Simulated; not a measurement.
# Na8, PBE: a self-consistent calculation at fixed positions

Program: an electronic-structure code (development build), plane waves with its own PAW datasets. The cell is a slab in vacuum. It was generated, and needn't be a real material.

## Input

Lengths are in Å, energies in eV and positions fractional. Keys for the starting density, mixing and convergence are left out.

```yaml
crystal:
  lattice:
    - [5.331542, 0.0, 0.0]
    - [0.049875, -9.334463, 0.0]
    - [0.0, 0.0, 11.768021]
  atoms:
    - { symbol: Na, position: [0.058857, 0.264024, 0.314368] }
    - { symbol: Na, position: [0.636472, 0.737294, 0.197125] }
    - { symbol: Na, position: [0.085702, 0.276436, 0.04939] }
    - { symbol: Na, position: [0.056471, 0.690131, 0.087101] }
    - { symbol: Na, position: [0.134595, 0.548166, 0.329145] }
    - { symbol: Na, position: [0.594952, 0.04744, 0.201699] }
    - { symbol: Na, position: [0.094395, 0.868033, 0.345546] }
    - { symbol: Na, position: [0.619518, 0.396456, 0.202835] }
kpoints:
  mp_grid: { grid: [4, 2, 1], shift: [0.0, 0.0, 0.0] }
magnetization:
  spin_polarized: false
scf:
  occupations: { method: fermi_dirac }
  lower_state_search: "off"
hamiltonian:
  pseudopotentials: { kind: paw }
  xc: pbe
basis:
  ecutwfc: 420
```

## Result

- Free energy: -11888.4562 eV per cell, -1486.0570 eV per atom (its zero depends on the PAW datasets)
- Energy extrapolated to zero smearing: -11888.3783 eV per cell
- Valence electrons: 72
- k-points at the start of the run: 6
- Spin: not polarised

Electrons near each atom are the smooth valence density's integral over a sphere (radii in Å: Na 1.40). The spheres may overlap, only waves up to 11 Å⁻¹ are summed, and the values aren't ionic charges.

| Atom | Electrons |
|---|---|
| Na 1 | 8.29 |
| Na 2 | 8.32 |
| Na 3 | 8.21 |
| Na 4 | 8.25 |
| Na 5 | 8.30 |
| Na 6 | 8.24 |
| Na 7 | 8.25 |
| Na 8 | 8.29 |

Long-wave Fourier components of the smooth valence density, as its integral over the cell times exp(-iG·r), in electrons:

| h k l | d, Å | Re | Im |
|---|---|---|---|
| 0 0 1 | 11.768 | 11.2 | -55.1 |
| 0 1 0 | 9.335 | -7.06 | 0.70 |
| 0 1 1 | 7.313 | -0.97 | 2.36 |
| 0 1 -1 | 7.313 | -4.61 | -6.51 |
| 0 0 2 | 5.884 | -22.5 | -5.98 |
| 1 0 0 | 5.332 | 15.7 | -4.01 |
| 0 1 2 | 4.978 | 0.80 | -0.18 |
| 0 1 -2 | 4.978 | -1.27 | -2.37 |
| 1 0 1 | 4.856 | -0.70 | -1.12 |
| 1 0 -1 | 4.856 | -2.40 | 11.0 |
| 0 2 0 | 4.667 | -13.8 | 3.74 |
| 1 1 0 | 4.640 | -6.68 | 3.46 |
| 1 -1 0 | 4.619 | -5.44 | 4.33 |
| 0 2 1 | 4.338 | -7.46 | 1.94 |

This state isn't known to be the ground state.
